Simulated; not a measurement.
# Ru2Ga4, r2SCAN: a self-consistent calculation at fixed positions

Program: an electronic-structure code (development build), plane waves with its own PAW datasets. The cell is a known structure type with other elements put in, at an estimated volume. It was generated, and needn't be a real material.

## Input

Lengths are in Å, energies in eV and positions fractional. Keys for the starting density, mixing and convergence are left out.

```yaml
crystal:
  lattice:
    - [0.0, 4.776747, 0.0]
    - [0.0, -2.388373, 4.407406]
    - [4.152948, 2.388373, 0.0]
  atoms:
    - { symbol: Ru, position: [0.0, 0.0, 0.0] }
    - { symbol: Ru, position: [0.25, 0.5, 0.5] }
    - { symbol: Ga, position: [0.67, 0.0, 0.66] }
    - { symbol: Ga, position: [0.33, 0.0, 0.34] }
    - { symbol: Ga, position: [0.58, 0.5, 0.84] }
    - { symbol: Ga, position: [0.92, 0.5, 0.16] }
kpoints:
  mp_grid: { grid: [5, 4, 4], shift: [0.5, 0.5, 0.0] }
magnetization:
  spin_polarized: false
scf:
  occupations: { method: fermi_dirac }
  lower_state_search: "off"
hamiltonian:
  pseudopotentials: { kind: paw }
  xc: r2scan
basis:
  ecutwfc: 500
```

## Result

- Free energy: -26945.0454 eV per cell, -4490.8409 eV per atom (its zero depends on the PAW datasets)
- Energy extrapolated to zero smearing: -26945.0434 eV per cell
- Valence electrons: 84
- k-points at the start of the run: 40
- Spin: not polarised

Electrons near each atom are the smooth valence density's integral over a sphere (radii in Å: Ru 1.40, Ga 1.40). The spheres may overlap, only waves up to 11 Å⁻¹ are summed, and the values aren't ionic charges.

| Atom | Electrons |
|---|---|
| Ru 1 | 15.23 |
| Ru 2 | 15.23 |
| Ga 3 | 12.34 |
| Ga 4 | 12.34 |
| Ga 5 | 12.34 |
| Ga 6 | 12.34 |

Long-wave Fourier components of the smooth valence density, as its integral over the cell times exp(-iG·r), in electrons:

| h k l | d, Å | Re | Im |
|---|---|---|---|
| 1 0 0 | 3.748 | 1.76 | -1.76 |
| 1 -1 0 | 3.748 | 1.76 | 1.76 |
| 1 0 1 | 3.748 | 1.76 | 1.76 |
| 1 -1 1 | 3.748 | 1.76 | -1.76 |
| 1 1 0 | 2.396 | -0.10 | -0.10 |
| 1 1 1 | 2.396 | -0.10 | 0.10 |
| 1 -2 0 | 2.396 | -0.10 | 0.10 |
| 1 -2 1 | 2.396 | -0.10 | -0.10 |
| 1 0 -1 | 2.312 | 22.6 | 22.6 |
| 1 0 2 | 2.312 | 22.6 | -22.6 |
| 1 -1 2 | 2.312 | 22.6 | 22.6 |
| 1 -1 -1 | 2.312 | 22.6 | -22.6 |
| 0 2 0 | 2.204 | 43.1 | 0.00 |
| 2 0 1 | 2.100 | 41.1 | 0.00 |

This state isn't known to be the ground state.
